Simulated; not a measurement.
# C6Nd6B2, revPBE: a self-consistent calculation at fixed positions

Program: an electronic-structure code (development build), plane waves with its own PAW datasets. The cell is a known structure type with other elements put in, at an estimated volume. It was generated, and needn't be a real material.

## Input

Lengths are in Å, energies in eV and positions fractional. Keys for the starting density, mixing and convergence are left out.

```yaml
crystal:
  lattice:
    - [2.614455, 2.630999, 0.0]
    - [2.614455, -2.630999, 0.0]
    - [0.0, 0.0, -16.459827]
  atoms:
    - { symbol: C, position: [0.595, 0.405, 0.75] }
    - { symbol: C, position: [0.405, 0.595, 0.25] }
    - { symbol: Nd, position: [0.58557, 0.41443, 0.60394] }
    - { symbol: Nd, position: [0.41443, 0.58557, 0.10394] }
    - { symbol: Nd, position: [0.41443, 0.58557, 0.39606] }
    - { symbol: Nd, position: [0.58557, 0.41443, 0.89606] }
    - { symbol: C, position: [0.0959, 0.9041, 0.5871] }
    - { symbol: C, position: [0.9041, 0.0959, 0.0871] }
    - { symbol: C, position: [0.9041, 0.0959, 0.4129] }
    - { symbol: C, position: [0.0959, 0.9041, 0.9129] }
    - { symbol: B, position: [0.0, 0.0, 0.5] }
    - { symbol: B, position: [0.0, 0.0, 0.0] }
    - { symbol: Nd, position: [0.09165, 0.90835, 0.75] }
    - { symbol: Nd, position: [0.90835, 0.09165, 0.25] }
kpoints:
  mp_grid: { grid: [5, 5, 2], shift: [0.0, 0.0, 0.5] }
magnetization:
  spin_polarized: false
scf:
  occupations: { method: methfessel_paxton, width: 0.0146 }
  lower_state_search: "off"
hamiltonian:
  pseudopotentials: { kind: paw }
  xc: revpbe
basis:
  ecutwfc: 420
```

## Result

- Free energy: -45846.5643 eV per cell, -3274.7546 eV per atom (its zero depends on the PAW datasets)
- Energy extrapolated to zero smearing: -45846.5643 eV per cell
- Valence electrons: 114
- k-points at the start of the run: 9
- Spin: not polarised

Electrons near each atom are the smooth valence density's integral over a sphere (radii in Å: C 1.06, Nd 1.40, B 1.15). The spheres may overlap, only waves up to 11 Å⁻¹ are summed, and the values aren't ionic charges.

| Atom | Electrons |
|---|---|
| C 1 | 3.65 |
| C 2 | 3.65 |
| Nd 3 | 11.63 |
| Nd 4 | 11.63 |
| Nd 5 | 11.63 |
| Nd 6 | 11.63 |
| C 7 | 3.85 |
| C 8 | 3.85 |
| C 9 | 3.85 |
| C 10 | 3.85 |
| B 11 | 3.42 |
| B 12 | 3.42 |
| Nd 13 | 11.57 |
| Nd 14 | 11.57 |

Long-wave Fourier components of the smooth valence density, as its integral over the cell times exp(-iG·r), in electrons:

| h k l | d, Å | Re | Im |
|---|---|---|---|
| 0 0 2 | 8.230 | -7.25 | 0.00 |
| 0 0 4 | 4.115 | -10.3 | 0.00 |
| 0 1 0 | 3.709 | -6.13 | 0.00 |
| 1 0 0 | 3.709 | -6.13 | 0.00 |
| 0 1 1 | 3.618 | 1.14 | 0.00 |
| 0 1 -1 | 3.618 | -1.14 | 0.00 |
| 1 0 1 | 3.618 | -1.14 | 0.00 |
| 1 0 -1 | 3.618 | 1.14 | 0.00 |
| 0 1 2 | 3.381 | -7.41 | 0.00 |
| 0 1 -2 | 3.381 | -7.41 | 0.00 |
| 1 0 2 | 3.381 | -7.41 | 0.00 |
| 1 0 -2 | 3.381 | -7.41 | 0.00 |
| 0 1 3 | 3.073 | 11.6 | 0.00 |
| 0 1 -3 | 3.073 | -11.6 | 0.00 |

This state isn't known to be the ground state.
